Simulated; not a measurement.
# Sb4Te2Se4, PBE: a self-consistent calculation at fixed positions

Program: an electronic-structure code (development build), plane waves with its own PAW datasets. The cell is a slab in vacuum. It was generated, and needn't be a real material.

## Input

Lengths are in Å, energies in eV and positions fractional. Keys for the starting density, mixing and convergence are left out.

```yaml
crystal:
  lattice:
    - [4.084733, 0.0, 0.0]
    - [2.014703, -3.596962, 0.0]
    - [0.0, 0.0, 31.617065]
  atoms:
    - { symbol: Sb, position: [0.093144, 0.093469, 0.287718] }
    - { symbol: Sb, position: [0.753019, 0.785381, 0.59814] }
    - { symbol: Sb, position: [0.367587, 0.458194, 0.162628] }
    - { symbol: Sb, position: [0.134504, 0.133949, 0.480973] }
    - { symbol: Te, position: [0.070391, 0.109161, 0.114929] }
    - { symbol: Te, position: [0.707361, 0.751096, 0.424006] }
    - { symbol: Se, position: [0.796526, 0.738184, 0.023953] }
    - { symbol: Se, position: [0.415355, 0.38607, 0.352525] }
    - { symbol: Se, position: [0.777295, 0.667992, 0.234302] }
    - { symbol: Se, position: [0.399934, 0.480567, 0.548025] }
kpoints:
  mp_grid: { grid: [5, 5, 1], shift: [0.0, 0.0, 0.0] }
magnetization:
  spin_polarized: false
scf:
  occupations: { method: fermi_dirac }
  lower_state_search: "off"
hamiltonian:
  pseudopotentials: { kind: paw }
  xc: pbe
basis:
  ecutwfc: 420
```

## Result

- Free energy: -61771.8140 eV per cell, -6177.1814 eV per atom (its zero depends on the PAW datasets)
- Energy extrapolated to zero smearing: -61771.6975 eV per cell
- Valence electrons: 156
- k-points at the start of the run: 13
- Spin: not polarised

Electrons near each atom are the smooth valence density's integral over a sphere (radii in Å: Sb 1.40, Te 1.40, Se 1.40). The spheres may overlap, only waves up to 11 Å⁻¹ are summed, and the values aren't ionic charges.

| Atom | Electrons |
|---|---|
| Sb 1 | 12.82 |
| Sb 2 | 12.86 |
| Sb 3 | 13.06 |
| Sb 4 | 13.00 |
| Te 5 | 14.06 |
| Te 6 | 14.01 |
| Se 7 | 14.49 |
| Se 8 | 14.77 |
| Se 9 | 14.92 |
| Se 10 | 14.87 |

Long-wave Fourier components of the smooth valence density, as the integral over the cell of the density times exp(-iG·r), in electrons:

| h k l | d, Å | Re | Im |
|---|---|---|---|
| 0 0 1 | 31.617 | -32.3 | -64.4 |
| 0 0 2 | 15.809 | 18.6 | -20.9 |
| 0 0 3 | 10.539 | -10.5 | 5.45 |
| 0 0 4 | 7.904 | 1.41 | -16.9 |
| 0 0 5 | 6.323 | 10.7 | 3.54 |
| 0 0 6 | 5.269 | -4.07 | 2.64 |
| 0 0 7 | 4.517 | 23.3 | -7.54 |
| 0 0 8 | 3.952 | 12.1 | -2.26 |
| 0 1 0 | 3.597 | -11.8 | 11.1 |
| 0 1 1 | 3.574 | -1.37 | 8.61 |
| 0 1 -1 | 3.574 | 13.3 | -1.18 |
| 1 0 0 | 3.564 | 0.74 | 5.47 |
| 1 0 1 | 3.541 | 10.6 | 1.71 |
| 1 0 -1 | 3.541 | 22.3 | 12.1 |

This state isn't known to be the ground state.
